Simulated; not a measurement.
# NaO2Rh, a composed functional: a self-consistent calculation at fixed positions

Program: an electronic-structure code (development build), plane waves with its own PAW datasets. The cell is strained, with displaced atoms. It was generated, and needn't be a real material.

## Input

Lengths are in Å, energies in eV and positions fractional. Keys for the starting density, mixing and convergence are left out.

```yaml
crystal:
  lattice:
    - [3.000313, -0.003643, -0.026228]
    - [-1.503312, 2.616365, 0.045269]
    - [-0.041728, -1.680975, 4.910496]
  atoms:
    - { symbol: Na, position: [0.944784, 0.949027, 0.016706] }
    - { symbol: O, position: [0.148727, 0.47737, 0.694917] }
    - { symbol: O, position: [0.751207, 0.607698, 0.291679] }
    - { symbol: Rh, position: [0.480689, 0.99694, 0.507161], spin: 1.0 }
kpoints:
  mp_grid: { grid: [4, 4, 2], shift: [0, 0, 0] }
magnetization:
  spin_polarized: true
scf:
  occupations: { method: fermi_dirac }
hamiltonian:
  pseudopotentials: { kind: paw }
  xc:
    exchange: hjs_pbesol
    correlation: pbesol
    exx: { coeff: 0.259, omega: 0.266 }
basis:
  ecutwfc: 420
```

## Result

The hybrid ran on the mesh above. Its free energy and density were then corrected to a 7×7×4 mesh, by adding the change that a PBEsol run showed between the two meshes.

- Free energy: -8962.2394 eV per cell, -2240.5599 eV per atom (its zero depends on the PAW datasets)
- Valence electrons: 38
- k-points at the start of the run: 20
- Spin: collinear, with every site's spin moment under 0.01 μB

Electrons near each atom are the smooth valence density's integral over a sphere (radii in Å: Na 1.40, O 0.95, Rh 1.40). The spheres may overlap, only waves up to 11 Å⁻¹ are summed, and the values aren't ionic charges.

| Atom | Electrons |
|---|---|
| Na 1 | 8.94 |
| O 2 | 5.88 |
| O 3 | 5.83 |
| Rh 4 | 17.28 |

Long-wave Fourier components of the smooth valence density, as the integral over the cell of the density times exp(-iG·r), in electrons:

| h k l | d, Å | Re | Im |
|---|---|---|---|
| 0 0 1 | 4.930 | -9.43 | -0.35 |
| 1 -1 0 | 2.577 | -2.34 | -0.45 |
| 0 1 -1 | 2.563 | -4.35 | 2.26 |
| 1 0 0 | 2.559 | -0.91 | 1.76 |
| 0 1 0 | 2.484 | 7.82 | 4.01 |
| 0 0 2 | 2.465 | 8.30 | -2.59 |
| 1 0 -1 | 2.455 | 6.77 | 2.05 |
| 1 -1 1 | 2.436 | 8.64 | -4.37 |
| 1 -1 -1 | 2.158 | 18.3 | 5.03 |
| 1 0 1 | 2.124 | 17.7 | 3.76 |
| 0 1 -2 | 2.110 | 17.9 | 1.39 |
| 0 1 1 | 1.983 | 2.29 | 0.43 |
| 1 0 -2 | 1.956 | -0.41 | 1.75 |
| 1 -1 2 | 1.929 | 0.99 | 0.72 |

This state isn't known to be the ground state.
